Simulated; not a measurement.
# Sc2Cd5Hg, r2SCAN: a self-consistent calculation at fixed positions

Program: an electronic-structure code (development build), plane waves with its own PAW datasets. The cell is a crystal's, with a point defect. It was generated, and needn't be a real material.

## Input

Lengths are in Å, energies in eV and positions fractional. Keys for the starting density, mixing and convergence are left out.

```yaml
crystal:
  lattice:
    - [3.020578, 5.689411, -0.164306]
    - [-3.068969, 5.71735, -0.056832]
    - [-0.082397, -0.097884, 4.755254]
  atoms:
    - { symbol: Sc, position: [0.266265, 0.381492, 0.255925] }
    - { symbol: Sc, position: [0.708217, 0.630861, 0.67383] }
    - { symbol: Cd, position: [0.826183, 0.865536, 0.201379] }
    - { symbol: Hg, position: [0.141456, 0.662904, 0.826512] }
    - { symbol: Cd, position: [0.389071, 0.814981, 0.173216] }
    - { symbol: Cd, position: [0.069715, 0.14597, 0.741674] }
    - { symbol: Cd, position: [0.869637, 0.314797, 0.246678] }
    - { symbol: Cd, position: [0.686232, 0.22239, 0.758813] }
kpoints:
  mp_grid: { grid: [4, 4, 4], shift: [0.0, 0.0, 0.0] }
magnetization:
  spin_polarized: false
scf:
  occupations: { method: gaussian, width: 0.0235 }
  lower_state_search: "off"
hamiltonian:
  pseudopotentials: { kind: paw }
  xc: r2scan
basis:
  ecutwfc: 500
```

## Result

- Free energy: -59447.6915 eV per cell, -7430.9614 eV per atom (its zero depends on the PAW datasets)
- Energy extrapolated to zero smearing: -59447.6911 eV per cell
- Valence electrons: 142
- k-points at the start of the run: 36
- Spin: not polarised

Electrons near each atom are the smooth valence density's integral over a sphere (radii in Å: Sc 1.40, Cd 1.40, Hg 1.40). The spheres may overlap, only waves up to 11 Å⁻¹ are summed, and the values aren't ionic charges.

| Atom | Electrons |
|---|---|
| Sc 1 | 9.50 |
| Sc 2 | 9.58 |
| Cd 3 | 18.95 |
| Hg 4 | 18.89 |
| Cd 5 | 18.89 |
| Cd 6 | 19.25 |
| Cd 7 | 19.09 |
| Cd 8 | 19.15 |

Long-wave Fourier components of the smooth valence density, as its integral over the cell times exp(-iG·r), in electrons:

| h k l | d, Å | Re | Im |
|---|---|---|---|
| 1 1 0 | 5.700 | 19.8 | -8.39 |
| 0 1 0 | 5.391 | 3.59 | -2.88 |
| 1 0 0 | 5.347 | 23.1 | 12.2 |
| 0 0 1 | 4.750 | 16.5 | -0.61 |
| 1 1 -1 | 3.723 | 12.7 | -9.07 |
| 1 0 -1 | 3.643 | -3.24 | -15.5 |
| 0 1 1 | 3.586 | 19.8 | 9.81 |
| 1 1 1 | 3.579 | -2.21 | 23.6 |
| 0 1 -1 | 3.543 | -11.1 | 15.3 |
| 1 0 1 | 3.467 | 5.06 | 0.87 |
| 1 2 0 | 3.238 | -12.8 | -20.6 |
| 2 1 0 | 3.209 | -2.80 | 4.73 |
| 1 -1 0 | 3.043 | -15.4 | 16.7 |
| 2 2 0 | 2.850 | -49.4 | -11.8 |

This state isn't known to be the ground state.
